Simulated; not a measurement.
# Pr4Te4, PBE: a self-consistent calculation at fixed positions

Program: an electronic-structure code (development build), plane waves with its own PAW datasets. The cell is strained, with displaced atoms. It was generated, and needn't be a real material.

## Input

Lengths are in Å, energies in eV and positions fractional. Keys for the starting density, mixing and convergence are left out.

```yaml
crystal:
  lattice:
    - [-3.088923, 3.210303, 6.331957]
    - [3.060103, -3.186942, 6.305867]
    - [3.102491, 3.226601, -0.001365]
  atoms:
    - { symbol: Pr, position: [0.017372, 0.985669, 0.987058] }
    - { symbol: Pr, position: [0.009322, 0.483722, 0.492495] }
    - { symbol: Pr, position: [0.512611, 0.002992, 0.500376] }
    - { symbol: Pr, position: [0.49704, 0.500631, 0.014663] }
    - { symbol: Te, position: [0.255898, 0.241373, 0.024247] }
    - { symbol: Te, position: [0.231079, 0.751349, 0.486039] }
    - { symbol: Te, position: [0.752415, 0.23948, 0.504755] }
    - { symbol: Te, position: [0.746028, 0.750648, 0.0063] }
kpoints:
  mp_grid: { grid: [3, 3, 4], shift: [0.5, 0.5, 0.5] }
magnetization:
  spin_polarized: false
scf:
  occupations: { method: fermi_dirac }
  lower_state_search: "off"
hamiltonian:
  pseudopotentials: { kind: paw }
  xc: pbe
basis:
  ecutwfc: 420
```

## Result

- Free energy: -55667.4081 eV per cell, -6958.4260 eV per atom (its zero depends on the PAW datasets)
- Energy extrapolated to zero smearing: -55666.4387 eV per cell
- Valence electrons: 116
- k-points at the start of the run: 18
- Spin: not polarised

Electrons near each atom are the smooth valence density's integral over a sphere (radii in Å: Pr 1.40, Te 1.40). The spheres may overlap, only waves up to 11 Å⁻¹ are summed, and the values aren't ionic charges.

| Atom | Electrons |
|---|---|
| Pr 1 | 10.47 |
| Pr 2 | 10.45 |
| Pr 3 | 10.46 |
| Pr 4 | 10.43 |
| Te 5 | 14.30 |
| Te 6 | 14.30 |
| Te 7 | 14.27 |
| Te 8 | 14.26 |

Long-wave Fourier components of the smooth valence density, as its integral over the cell times exp(-iG·r), in electrons:

| h k l | d, Å | Re | Im |
|---|---|---|---|
| 1 0 0 | 7.278 | 0.99 | -1.08 |
| 0 1 0 | 7.238 | 1.94 | -0.25 |
| 1 1 0 | 6.319 | -0.04 | 2.25 |
| 0 0 1 | 4.473 | -0.16 | -3.57 |
| 1 -1 0 | 4.433 | 0.03 | -0.94 |
| 1 0 1 | 3.866 | -4.83 | -0.21 |
| 0 1 -1 | 3.862 | -0.23 | 0.18 |
| 2 1 0 | 3.814 | 2.76 | -2.14 |
| 1 2 0 | 3.796 | -0.48 | 2.40 |
| 1 0 -1 | 3.758 | 0.33 | -1.96 |
| 0 1 1 | 3.751 | -0.28 | 3.32 |
| 1 1 -1 | 3.652 | -15.3 | -4.34 |
| 1 1 1 | 3.649 | -15.2 | -0.89 |
| 2 0 0 | 3.639 | -15.4 | -5.25 |

This state isn't known to be the ground state.
